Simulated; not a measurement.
# Si2Pt2La, r2SCAN: a self-consistent calculation at fixed positions

Program: an electronic-structure code (development build), plane waves with its own PAW datasets. The cell is strained, with displaced atoms. It was generated, and needn't be a real material.

## Input

Lengths are in Å, energies in eV and positions fractional. Keys for the starting density, mixing and convergence are left out.

```yaml
crystal:
  lattice:
    - [-0.052184, 4.401455, 0.032989]
    - [4.137633, -0.052184, -0.011811]
    - [2.056262, 2.136822, -4.798377]
  atoms:
    - { symbol: Si, position: [0.434098, 0.31653, 0.253283] }
    - { symbol: Si, position: [0.748972, 0.627051, 0.782869] }
    - { symbol: Pt, position: [0.726338, 0.310331, 0.512838] }
    - { symbol: Pt, position: [0.270501, 0.73445, 0.479965] }
    - { symbol: La, position: [0.026562, 0.973632, 0.009801] }
kpoints:
  mp_grid: { grid: [5, 5, 4], shift: [0.5, 0.5, 0.5] }
magnetization:
  spin_polarized: false
scf:
  occupations: { method: fermi_dirac }
  lower_state_search: "off"
hamiltonian:
  pseudopotentials: { kind: paw }
  xc: r2scan
basis:
  ecutwfc: 500
```

## Result

- Free energy: -32620.1014 eV per cell, -6524.0203 eV per atom (its zero depends on the PAW datasets)
- Energy extrapolated to zero smearing: -32620.0719 eV per cell
- Valence electrons: 55
- k-points at the start of the run: 50
- Spin: not polarised

Electrons near each atom are the smooth valence density's integral over a sphere (radii in Å: Si 1.40, Pt 1.40, La 1.40). The spheres may overlap, only waves up to 11 Å⁻¹ are summed, and the values aren't ionic charges.

| Atom | Electrons |
|---|---|
| Si 1 | 4.15 |
| Si 2 | 4.03 |
| Pt 3 | 17.33 |
| Pt 4 | 17.48 |
| La 5 | 8.33 |

Long-wave Fourier components of the smooth valence density, as its integral over the cell times exp(-iG·r), in electrons:

| h k l | d, Å | Re | Im |
|---|---|---|---|
| 0 0 1 | 4.809 | -21.5 | -1.16 |
| 1 0 0 | 4.024 | 0.36 | 0.20 |
| 1 0 1 | 3.978 | 4.06 | 0.92 |
| 0 1 1 | 3.808 | 11.1 | -0.65 |
| 0 1 0 | 3.793 | -2.55 | 1.45 |
| 1 -1 0 | 3.051 | -14.9 | -6.15 |
| 1 1 1 | 2.978 | -15.6 | 1.09 |
| 1 0 -1 | 2.610 | 8.39 | -0.80 |
| 1 -1 -1 | 2.594 | 19.4 | 1.33 |
| 1 0 2 | 2.572 | 4.31 | -1.02 |
| 1 -1 1 | 2.559 | 20.2 | 1.94 |
| 0 1 2 | 2.541 | -4.55 | 0.86 |
| 1 1 0 | 2.539 | 20.4 | -2.18 |
| 0 1 -1 | 2.527 | 5.89 | 0.49 |

This state isn't known to be the ground state.
